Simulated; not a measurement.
# Pt2O4H2, PBEsol: a self-consistent calculation at fixed positions

Program: an electronic-structure code (development build), plane waves with its own PAW datasets. The cell is a known structure type with other elements put in, at an estimated volume. It was generated, and needn't be a real material.

## Input

Lengths are in Å, energies in eV and positions fractional. Keys for the starting density, mixing and convergence are left out.

```yaml
crystal:
  lattice:
    - [1.492916, 2.585804, 0.0]
    - [-1.492916, 2.585804, 0.0]
    - [0.0, 0.0, 9.208494]
  atoms:
    - { symbol: Pt, position: [0.0, 0.0, 0.0] }
    - { symbol: Pt, position: [0.0, 0.0, 0.5] }
    - { symbol: O, position: [0.33333, 0.33334, 0.1077] }
    - { symbol: O, position: [0.66666, 0.66667, 0.6077] }
    - { symbol: O, position: [0.33333, 0.33334, 0.3923] }
    - { symbol: O, position: [0.66667, 0.66667, 0.8923] }
    - { symbol: H, position: [0.33333, 0.33334, 0.25] }
    - { symbol: H, position: [0.66666, 0.66667, 0.75] }
kpoints:
  mp_grid: { grid: [7, 7, 2], shift: [0.0, 0.0, 0.5] }
magnetization:
  spin_polarized: false
scf:
  occupations: { method: cold, width: 0.0955 }
  lower_state_search: "off"
hamiltonian:
  pseudopotentials: { kind: paw }
  xc: pbesol
basis:
  ecutwfc: 420
```

## Result

- Free energy: -27033.2271 eV per cell, -3379.1534 eV per atom (its zero depends on the PAW datasets)
- Energy extrapolated to zero smearing: -27033.2233 eV per cell
- Valence electrons: 62
- k-points at the start of the run: 8
- Spin: not polarised

Electrons near each atom are the smooth valence density's integral over a sphere (radii in Å: Pt 1.40, O 0.95, H 0.66). The spheres may overlap, only waves up to 11 Å⁻¹ are summed, and the values aren't ionic charges.

| Atom | Electrons |
|---|---|
| Pt 1 | 17.91 |
| Pt 2 | 17.91 |
| O 3 | 5.82 |
| O 4 | 5.82 |
| O 5 | 5.82 |
| O 6 | 5.82 |
| H 7 | 0.65 |
| H 8 | 0.65 |

Long-wave Fourier components of the smooth valence density, as its integral over the cell times exp(-iG·r), in electrons:

| h k l | d, Å | Re | Im |
|---|---|---|---|
| 0 0 2 | 4.604 | 31.4 | 0.00 |
| 0 1 0 | 2.586 | 10.3 | 0.00 |
| 1 0 0 | 2.586 | 10.3 | 0.00 |
| 1 1 0 | 2.586 | 10.3 | 0.00 |
| 0 1 1 | 2.490 | -9.02 | 0.00 |
| 0 1 -1 | 2.490 | 9.02 | 0.00 |
| 1 0 1 | 2.490 | -9.02 | 0.00 |
| 1 0 -1 | 2.490 | 9.02 | 0.00 |
| 1 1 1 | 2.490 | 9.02 | 0.00 |
| 1 1 -1 | 2.490 | -9.02 | 0.00 |
| 0 0 4 | 2.302 | 3.89 | 0.00 |
| 0 1 2 | 2.255 | 14.5 | 0.00 |
| 0 1 -2 | 2.255 | 14.5 | 0.00 |
| 1 1 2 | 2.255 | 14.5 | 0.00 |

This state isn't known to be the ground state.
